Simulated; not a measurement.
# Li2CuSn, a composed functional: a self-consistent calculation at fixed positions

Program: an electronic-structure code (development build), plane waves with its own PAW datasets. The cell is a crystal's, with a point defect. It was generated, and needn't be a real material.

## Input

Lengths are in Å, energies in eV and positions fractional. Keys for the starting density, mixing and convergence are left out.

```yaml
crystal:
  lattice:
    - [0.047515, 3.176841, 3.14808]
    - [3.286332, -0.01875, 3.214345]
    - [3.260476, 3.21725, 0.007106]
  atoms:
    - { symbol: Li, position: [0.499532, 0.511641, 0.492407] }
    - { symbol: Cu, position: [0.005184, 0.002475, 0.998961] }
    - { symbol: Sn, position: [0.74276, 0.753825, 0.739927] }
    - { symbol: Li, position: [0.261829, 0.224985, 0.238025] }
kpoints:
  mp_grid: { grid: [3, 3, 3], shift: [0, 0, 0] }
magnetization:
  spin_polarized: false
scf:
  occupations: { method: fermi_dirac }
hamiltonian:
  pseudopotentials: { kind: paw }
  xc: { preset: r2scan0, exx: 0.196 }
basis:
  ecutwfc: 500
```

## Result

The hybrid ran on the mesh above. Its free energy and density were then corrected to a 5×5×5 mesh, by adding the change that an r2SCAN run showed between the two meshes.

- Free energy: -13079.5878 eV per cell, -3269.8969 eV per atom (its zero depends on the PAW datasets)
- Valence electrons: 39
- k-points at the start of the run: 14
- Spin: not polarised

Electrons near each atom are the smooth valence density's integral over a sphere (radii in Å: Li 1.40, Cu 1.40, Sn 1.40). The spheres may overlap, only waves up to 11 Å⁻¹ are summed, and the values aren't ionic charges.

| Atom | Electrons |
|---|---|
| Li 1 | 2.81 |
| Cu 2 | 18.41 |
| Sn 3 | 12.31 |
| Li 4 | 2.66 |

Long-wave Fourier components of the smooth valence density, as the integral over the cell of the density times exp(-iG·r), in electrons:

| h k l | d, Å | Re | Im |
|---|---|---|---|
| 0 1 0 | 3.751 | 14.4 | 7.52 |
| 1 1 1 | 3.720 | 14.3 | -8.18 |
| 0 0 1 | 3.710 | 13.4 | 7.53 |
| 1 0 0 | 3.648 | 13.1 | 6.92 |
| 0 1 1 | 3.249 | 6.48 | -0.99 |
| 1 0 1 | 3.206 | 6.48 | -1.23 |
| 1 1 0 | 3.177 | 6.42 | -1.19 |
| 1 2 1 | 2.298 | 21.8 | 0.00 |
| 1 1 2 | 2.290 | 21.8 | 0.87 |
| 0 1 -1 | 2.278 | 21.8 | -0.86 |
| 1 -1 0 | 2.274 | 21.7 | -0.04 |
| 1 0 -1 | 2.246 | 21.5 | -0.90 |
| 2 1 1 | 2.236 | 21.4 | -0.04 |
| 1 2 2 | 1.966 | 9.70 | 3.15 |

This state isn't known to be the ground state.
